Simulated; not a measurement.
# Pb2Cl2Sb2O4, PBE: a self-consistent calculation at fixed positions

Program: an electronic-structure code (development build), plane waves with its own PAW datasets. The cell is a crystal's, with a point defect. It was generated, and needn't be a real material.

## Input

Lengths are in Å, energies in eV and positions fractional. Keys for the starting density, mixing and convergence are left out.

```yaml
crystal:
  lattice:
    - [5.373722, 0.023425, -0.016038]
    - [2.661264, -5.93377, -0.011875]
    - [0.015594, -0.003432, -5.215567]
  atoms:
    - { symbol: Pb, position: [0.349581, 0.248812, 0.752655] }
    - { symbol: Pb, position: [0.619265, 0.7663, 0.246345] }
    - { symbol: Cl, position: [0.094168, 0.822481, 0.756468] }
    - { symbol: Sb, position: [0.943762, 0.179934, 0.260633] }
    - { symbol: O, position: [0.215839, 0.998682, 0.019544] }
    - { symbol: O, position: [0.778275, 0.014993, 0.515755] }
    - { symbol: O, position: [0.785069, 0.978254, 0.018887] }
    - { symbol: O, position: [0.193093, 0.990708, 0.502402] }
    - { symbol: Cl, position: [0.704939, 0.545136, 0.744614] }
    - { symbol: Sb, position: [0.286344, 0.453745, 0.238547] }
kpoints:
  mp_grid: { grid: [4, 3, 4], shift: [0.0, 0.0, 0.5] }
magnetization:
  spin_polarized: false
scf:
  occupations: { method: fermi_dirac }
  lower_state_search: "off"
hamiltonian:
  pseudopotentials: { kind: paw }
  xc: pbe
basis:
  ecutwfc: 420
```

## Result

- Free energy: -41200.9006 eV per cell, -4120.0901 eV per atom (its zero depends on the PAW datasets)
- Energy extrapolated to zero smearing: -41200.8112 eV per cell
- Valence electrons: 96
- k-points at the start of the run: 24
- Spin: not polarised

Electrons near each atom are the smooth valence density's integral over a sphere (radii in Å: Pb 1.40, Cl 1.28, Sb 1.40, O 0.95). The spheres may overlap, only waves up to 11 Å⁻¹ are summed, and the values aren't ionic charges.

| Atom | Electrons |
|---|---|
| Pb 1 | 11.93 |
| Pb 2 | 11.95 |
| Cl 3 | 6.20 |
| Sb 4 | 13.66 |
| O 5 | 5.72 |
| O 6 | 5.58 |
| O 7 | 5.57 |
| O 8 | 5.73 |
| Cl 9 | 6.22 |
| Sb 10 | 13.07 |

Long-wave Fourier components of the smooth valence density, as its integral over the cell times exp(-iG·r), in electrons:

| h k l | d, Å | Re | Im |
|---|---|---|---|
| 0 1 0 | 5.945 | 13.5 | -7.71 |
| 0 0 1 | 5.215 | 0.49 | -13.9 |
| 1 0 0 | 4.913 | 2.29 | -6.25 |
| 1 1 0 | 4.881 | 0.76 | 0.35 |
| 0 1 1 | 3.923 | -0.02 | 3.14 |
| 0 1 -1 | 3.918 | -1.59 | -0.16 |
| 1 0 1 | 3.585 | 3.14 | -5.15 |
| 1 1 1 | 3.574 | -8.39 | -2.24 |
| 1 0 -1 | 3.567 | -5.71 | 2.28 |
| 1 1 -1 | 3.553 | 3.57 | 4.68 |
| 1 -1 0 | 3.203 | 22.4 | 12.1 |
| 1 2 0 | 3.177 | 14.6 | -9.71 |
| 0 2 0 | 2.973 | 5.40 | 1.16 |
| 1 -1 1 | 2.732 | 30.5 | -2.71 |

This state isn't known to be the ground state.
